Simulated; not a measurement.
# Si4Ni2Y2, PBE: a self-consistent calculation at fixed positions

Program: an electronic-structure code (development build), plane waves with its own PAW datasets. The cell is a known structure type with other elements put in, then strained and with its atoms displaced. It was generated, and needn't be a real material.

## Input

Lengths are in Å, energies in eV and positions fractional. Keys for the starting density, mixing and convergence are left out.

```yaml
crystal:
  lattice:
    - [4.234321, -0.018993, 0.015825]
    - [2.140263, -5.069057, 0.027172]
    - [-0.02536, 0.025373, -6.594844]
  atoms:
    - { symbol: Si, position: [0.358736, 0.288604, 0.958731] }
    - { symbol: Si, position: [0.650869, 0.72182, 0.442187] }
    - { symbol: Si, position: [0.644736, 0.707607, 0.054979] }
    - { symbol: Si, position: [0.36728, 0.288922, 0.554631] }
    - { symbol: Ni, position: [0.795585, 0.415688, 0.742316] }
    - { symbol: Ni, position: [0.193269, 0.585785, 0.249026] }
    - { symbol: "Y", position: [0.061926, 0.858493, 0.747961] }
    - { symbol: "Y", position: [0.917267, 0.134198, 0.24529] }
kpoints:
  mp_grid: { grid: [5, 4, 3], shift: [0.0, 0.0, 0.5] }
magnetization:
  spin_polarized: false
scf:
  occupations: { method: fermi_dirac }
  lower_state_search: "off"
hamiltonian:
  pseudopotentials: { kind: paw }
  xc: pbe
basis:
  ecutwfc: 420
```

## Result

- Free energy: -21924.6416 eV per cell, -2740.5802 eV per atom (its zero depends on the PAW datasets)
- Energy extrapolated to zero smearing: -21924.5650 eV per cell
- Valence electrons: 74
- k-points at the start of the run: 31
- Spin: not polarised

Electrons near each atom are the smooth valence density's integral over a sphere (radii in Å: Si 1.40, Ni 1.38, Y 1.40). The spheres may overlap, only waves up to 11 Å⁻¹ are summed, and the values aren't ionic charges.

| Atom | Electrons |
|---|---|
| Si 1 | 3.27 |
| Si 2 | 3.30 |
| Si 3 | 3.31 |
| Si 4 | 3.28 |
| Ni 5 | 17.72 |
| Ni 6 | 17.80 |
| Y 7 | 8.91 |
| Y 8 | 8.94 |

Long-wave Fourier components of the smooth valence density, as its integral over the cell times exp(-iG·r), in electrons:

| h k l | d, Å | Re | Im |
|---|---|---|---|
| 0 0 1 | 6.595 | -0.47 | -0.34 |
| 0 1 0 | 5.059 | -19.6 | 0.39 |
| 0 1 -1 | 4.029 | -6.91 | 0.42 |
| 0 1 1 | 3.999 | 7.85 | -0.17 |
| 1 1 0 | 3.918 | 14.2 | 1.53 |
| 1 0 0 | 3.893 | 17.0 | 1.32 |
| 1 1 -1 | 3.383 | -22.0 | -0.07 |
| 1 0 -1 | 3.359 | 20.6 | -0.16 |
| 1 1 1 | 3.354 | 21.9 | 1.12 |
| 1 0 1 | 3.347 | -20.8 | -1.31 |
| 0 0 2 | 3.297 | -35.6 | -2.22 |
| 0 1 -2 | 2.772 | 16.6 | -1.42 |
| 0 1 2 | 2.753 | 15.0 | 0.67 |
| 1 2 0 | 2.650 | -12.3 | -0.33 |

This state isn't known to be the ground state.
